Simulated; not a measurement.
# Lu6Te2Pd2, r2SCAN: a self-consistent calculation at fixed positions

Program: an electronic-structure code (development build), plane waves with its own PAW datasets. The cell is a crystal's, with a point defect. It was generated, and needn't be a real material.

## Input

Lengths are in Å, energies in eV and positions fractional. Keys for the starting density, mixing and convergence are left out.

```yaml
crystal:
  lattice:
    - [-2.100371, 7.830484, 4.794362]
    - [4.034139, -0.042668, 0.000108]
    - [1.933505, 7.732616, -4.705617]
  atoms:
    - { symbol: Lu, position: [0.028394, 0.059317, 0.985342] }
    - { symbol: Te, position: [0.282933, 0.720323, 0.724481] }
    - { symbol: Lu, position: [0.920116, 0.307266, 0.348773] }
    - { symbol: Lu, position: [0.627047, 0.270365, 0.116478] }
    - { symbol: Pd, position: [0.701558, 0.926077, 0.835294] }
    - { symbol: Pd, position: [0.186274, 0.912275, 0.287019] }
    - { symbol: Lu, position: [0.976631, 0.581093, 0.687587] }
    - { symbol: Lu, position: [0.300407, 0.363315, 0.473098] }
    - { symbol: Lu, position: [0.539638, 0.464768, 0.700049] }
    - { symbol: Te, position: [0.622079, 0.656249, 0.368576] }
kpoints:
  mp_grid: { grid: [3, 5, 3], shift: [0.0, 0.0, 0.5] }
magnetization:
  spin_polarized: false
scf:
  occupations: { method: fermi_dirac, width: 0.0791 }
  lower_state_search: "off"
hamiltonian:
  pseudopotentials: { kind: paw }
  xc: r2scan
basis:
  ecutwfc: 500
```

## Result

- Free energy: -116428.2513 eV per cell, -11642.8251 eV per atom (its zero depends on the PAW datasets)
- Energy extrapolated to zero smearing: -116428.1750 eV per cell
- Valence electrons: 218
- k-points at the start of the run: 23
- Spin: not polarised

Electrons near each atom are the smooth valence density's integral over a sphere (radii in Å: Lu 1.40, Te 1.40, Pd 1.40). The spheres may overlap, only waves up to 11 Å⁻¹ are summed, and the values aren't ionic charges.

| Atom | Electrons |
|---|---|
| Lu 1 | 22.68 |
| Te 2 | 14.38 |
| Lu 3 | 22.65 |
| Lu 4 | 22.68 |
| Pd 5 | 17.21 |
| Pd 6 | 17.14 |
| Lu 7 | 22.75 |
| Lu 8 | 22.92 |
| Lu 9 | 22.83 |
| Te 10 | 14.42 |

Long-wave Fourier components of the smooth valence density, as its integral over the cell times exp(-iG·r), in electrons:

| h k l | d, Å | Re | Im |
|---|---|---|---|
| 1 0 0 | 8.150 | 8.39 | 7.19 |
| 0 0 1 | 8.067 | -19.7 | 9.21 |
| 1 0 1 | 7.780 | 8.46 | 19.2 |
| 1 0 -1 | 4.750 | 6.63 | 33.0 |
| 2 0 1 | 4.574 | 3.25 | -18.6 |
| 1 0 2 | 4.530 | 7.12 | 7.10 |
| 2 0 0 | 4.075 | 17.4 | -27.2 |
| 0 0 2 | 4.033 | -27.4 | 10.1 |
| 1 -1 0 | 3.925 | 12.8 | -5.07 |
| 2 0 2 | 3.890 | -18.2 | -15.5 |
| 0 1 1 | 3.884 | 16.6 | -26.2 |
| 0 1 0 | 3.713 | -23.9 | -19.7 |
| 1 -1 -1 | 3.712 | 4.09 | -13.6 |
| 2 -1 0 | 3.382 | -34.3 | -4.53 |

This state isn't known to be the ground state.
